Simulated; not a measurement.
# UB2Os3, PBE +U: a self-consistent calculation at fixed positions

Program: an electronic-structure code (development build), plane waves with its own PAW datasets. The cell matches entry 1510805 of the Crystallography Open Database, at 1.044 times its volume per atom.

## Input

Lengths are in Å, energies in eV and positions fractional. Keys for the starting density, mixing and convergence are left out.

```yaml
crystal:
  lattice:
    - [5.60237464, 0.0, 0.0]
    - [-2.80118732, 4.85180048, 0.0]
    - [0.0, 0.0, 3.01877004]
  atoms:
    - { symbol: U, position: [0.0, 0.0, 0.0], spin: 2.0 }
    - { symbol: B, position: [0.3333, 0.6667, 0.0], spin: 0.0 }
    - { symbol: B, position: [0.6666, 0.3333, 0.0], spin: 0.0 }
    - { symbol: Os, position: [0.5, 0.0, 0.5], spin: 2.0 }
    - { symbol: Os, position: [0.5, 0.5, 0.5], spin: 2.0 }
    - { symbol: Os, position: [0.0, 0.5, 0.5], spin: 2.0 }
kpoints:
  mp_grid: { grid: [4, 4, 6], shift: [0.0, 0.0, 0.5] }
magnetization:
  spin_polarized: true
scf:
  occupations: { method: gaussian, width: 0.0332 }
hamiltonian:
  pseudopotentials: { kind: paw }
  xc: pbe
  hubbard:
    projectors: all-electron-ortho-atomic
    sites: [{ species: U, l: f, u_eff: 7.26 }]
basis:
  ecutwfc: 420
```

## Result

- Free energy: -48554.4413 eV per cell, -8092.4069 eV per atom (its zero depends on the PAW datasets)
- Energy extrapolated to zero smearing: -48554.4405 eV per cell
- Valence electrons: 68
- k-points at the start of the run: 48 (the crystal's symmetry wasn't imposed)
- Spin: collinear
- Total spin moment of the cell: about 2.1 μB

Electrons near each atom are the smooth valence density's integral over a sphere (radii in Å: U 1.40, B 1.15, Os 1.40). The spheres may overlap, only waves up to 11 Å⁻¹ are summed, and the values aren't ionic charges. The spin moments are the program's own, from other spheres that don't overlap.

| Atom | Electrons | Spin moment, μB |
|---|---|---|
| U 1 | 10.88 | 2.12 |
| B 2 | 3.29 | 0.00 |
| B 3 | 3.29 | 0.00 |
| Os 4 | 15.19 | -0.05 |
| Os 5 | 15.19 | -0.09 |
| Os 6 | 15.19 | -0.09 |

Eigenvalues of the Hubbard occupation matrices (spin up; spin down):

- U 1 5f: 0.01 0.03 0.03 0.04 0.08 0.98 0.99; 0.01 0.02 0.02 0.02 0.03 0.03 0.04

Long-wave Fourier components of the smooth valence density, as the integral over the cell of the density times exp(-iG·r), in electrons:

| h k l | d, Å | Re | Im |
|---|---|---|---|
| 0 1 0 | 4.852 | -5.48 | 0.00 |
| 1 0 0 | 4.852 | -5.49 | 0.00 |
| 1 -1 0 | 4.852 | -5.49 | 0.00 |
| 0 0 1 | 3.019 | -19.2 | 0.00 |
| 1 1 0 | 2.801 | -1.37 | 0.00 |
| 1 -2 0 | 2.801 | -1.37 | 0.00 |
| 2 -1 0 | 2.801 | -1.37 | 0.00 |
| 0 1 1 | 2.563 | 10.3 | 0.00 |
| 0 1 -1 | 2.563 | 10.3 | 0.00 |
| 1 0 1 | 2.563 | 10.3 | 0.00 |
| 1 0 -1 | 2.563 | 10.3 | 0.00 |
| 1 -1 1 | 2.563 | 10.3 | 0.00 |
| 1 -1 -1 | 2.563 | 10.3 | 0.00 |
| 0 2 0 | 2.426 | 23.5 | 0.00 |

This state isn't known to be the ground state. An open f shell has many self-consistent states, and a run often ends in a higher one.
